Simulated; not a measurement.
# ZnTe, PBE: a self-consistent calculation at fixed positions

Program: an electronic-structure code (development build), plane waves with its own PAW datasets. The cell is strained, with displaced atoms. It was generated, and needn't be a real material.

## Input

Lengths are in Å, energies in eV and positions fractional. Keys for the starting density, mixing and convergence are left out.

```yaml
crystal:
  lattice:
    - [-0.025765, 3.062331, 3.036165]
    - [3.05986, 0.043028, 2.967372]
    - [3.13538, 3.069058, -0.032492]
  atoms:
    - { symbol: Zn, position: [0.980676, 0.024519, 0.00476] }
    - { symbol: Te, position: [0.248399, 0.224558, 0.187647] }
kpoints:
  mp_grid: { grid: [5, 5, 5], shift: [0.5, 0.0, 0.5] }
magnetization:
  spin_polarized: false
scf:
  occupations: { method: fermi_dirac, width: 0.044 }
  lower_state_search: "off"
hamiltonian:
  pseudopotentials: { kind: paw }
  xc: pbe
basis:
  ecutwfc: 420
```

## Result

- Free energy: -10299.3850 eV per cell, -5149.6925 eV per atom (its zero depends on the PAW datasets)
- Energy extrapolated to zero smearing: -10299.3850 eV per cell
- Valence electrons: 28
- k-points at the start of the run: 63
- Spin: not polarised

Electrons near each atom are the smooth valence density's integral over a sphere (radii in Å: Zn 1.40, Te 1.40). The spheres may overlap, only waves up to 11 Å⁻¹ are summed, and the values aren't ionic charges.

| Atom | Electrons |
|---|---|
| Zn 1 | 11.36 |
| Te 2 | 14.28 |

Long-wave Fourier components of the smooth valence density, as the integral over the cell of the density times exp(-iG·r), in electrons:

| h k l | d, Å | Re | Im |
|---|---|---|---|
| 0 0 1 | 3.572 | 13.3 | -10.2 |
| 1 0 0 | 3.563 | 9.19 | -9.68 |
| 1 1 1 | 3.523 | 3.36 | 8.50 |
| 0 1 0 | 3.458 | 10.6 | -11.8 |
| 0 1 1 | 3.109 | 0.15 | -6.66 |
| 1 0 1 | 3.044 | -0.33 | -2.97 |
| 1 1 0 | 3.017 | -0.89 | -1.88 |
| 1 0 -1 | 2.202 | 13.1 | -1.45 |
| 1 1 2 | 2.193 | 10.7 | 4.78 |
| 1 -1 0 | 2.157 | 13.0 | 0.87 |
| 2 1 1 | 2.156 | 12.2 | 3.91 |
| 1 2 1 | 2.130 | 11.4 | 2.79 |
| 0 1 -1 | 2.130 | 13.0 | -2.31 |
| 0 1 2 | 1.890 | 1.46 | 1.84 |

This state isn't known to be the ground state.
